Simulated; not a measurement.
# S4Sb4, a composed functional: a self-consistent calculation at fixed positions

Program: an electronic-structure code (development build), plane waves with its own PAW datasets. The cell is a known structure type with other elements put in, then strained and with its atoms displaced. It was generated, and needn't be a real material.

## Input

Lengths are in Å, energies in eV and positions fractional. Keys for the starting density, mixing and convergence are left out.

```yaml
crystal:
  lattice:
    - [4.094796, 0.000574, 2.1e-05]
    - [0.000618, 4.40863, -0.000575]
    - [5.9e-05, -0.001534, 11.75689]
  atoms:
    - { symbol: S, position: [0.989859, 0.50885, 0.272255] }
    - { symbol: S, position: [0.468855, 0.485673, 0.766416] }
    - { symbol: S, position: [0.005439, 0.521864, 0.719082] }
    - { symbol: S, position: [0.486611, 0.498711, 0.233373] }
    - { symbol: Sb, position: [0.991076, 0.992441, 0.008854] }
    - { symbol: Sb, position: [0.528393, 0.984743, 0.499129] }
    - { symbol: Sb, position: [0.506246, 0.477988, 0.999825] }
    - { symbol: Sb, position: [0.985412, 0.483122, 0.496353] }
kpoints:
  mp_grid: { grid: [5, 4, 2], shift: [0.0, 0.5, 0.5] }
magnetization:
  spin_polarized: false
scf:
  occupations: { method: fermi_dirac }
  lower_state_search: "off"
hamiltonian:
  pseudopotentials: { kind: paw }
  xc: { exchange: { rpw86: 0.27, rpbe: 0.73 }, correlation: lyp }
basis:
  ecutwfc: 420
```

## Result

- Free energy: -29635.8315 eV per cell, -3704.4789 eV per atom (its zero depends on the PAW datasets)
- Energy extrapolated to zero smearing: -29635.6971 eV per cell
- Valence electrons: 84
- k-points at the start of the run: 20
- Spin: not polarised

Electrons near each atom are the smooth valence density's integral over a sphere (radii in Å: S 1.32, Sb 1.40). The spheres may overlap, only waves up to 11 Å⁻¹ are summed, and the values aren't ionic charges.

| Atom | Electrons |
|---|---|
| S 1 | 5.58 |
| S 2 | 5.54 |
| S 3 | 5.57 |
| S 4 | 5.55 |
| Sb 5 | 13.03 |
| Sb 6 | 13.04 |
| Sb 7 | 13.04 |
| Sb 8 | 13.10 |

Long-wave Fourier components of the smooth valence density, as its integral over the cell times exp(-iG·r), in electrons:

| h k l | d, Å | Re | Im |
|---|---|---|---|
| 0 0 1 | 11.757 | -0.73 | -1.25 |
| 0 0 2 | 5.878 | 32.1 | -1.17 |
| 0 1 0 | 4.409 | -15.8 | -0.75 |
| 0 1 -1 | 4.128 | 0.53 | -0.73 |
| 0 1 1 | 4.128 | 0.56 | -1.38 |
| 1 0 0 | 4.095 | 0.19 | 3.01 |
| 0 0 3 | 3.919 | 1.14 | -2.35 |
| 1 0 1 | 3.867 | -1.24 | -2.71 |
| 1 0 -1 | 3.867 | -2.85 | -1.18 |
| 0 1 -2 | 3.527 | 12.1 | -0.12 |
| 0 1 2 | 3.526 | 12.6 | -2.43 |
| 1 0 2 | 3.360 | 0.19 | 3.17 |
| 1 0 -2 | 3.360 | 0.23 | 5.30 |
| 1 1 0 | 3.001 | 0.01 | 2.23 |

This state isn't known to be the ground state.
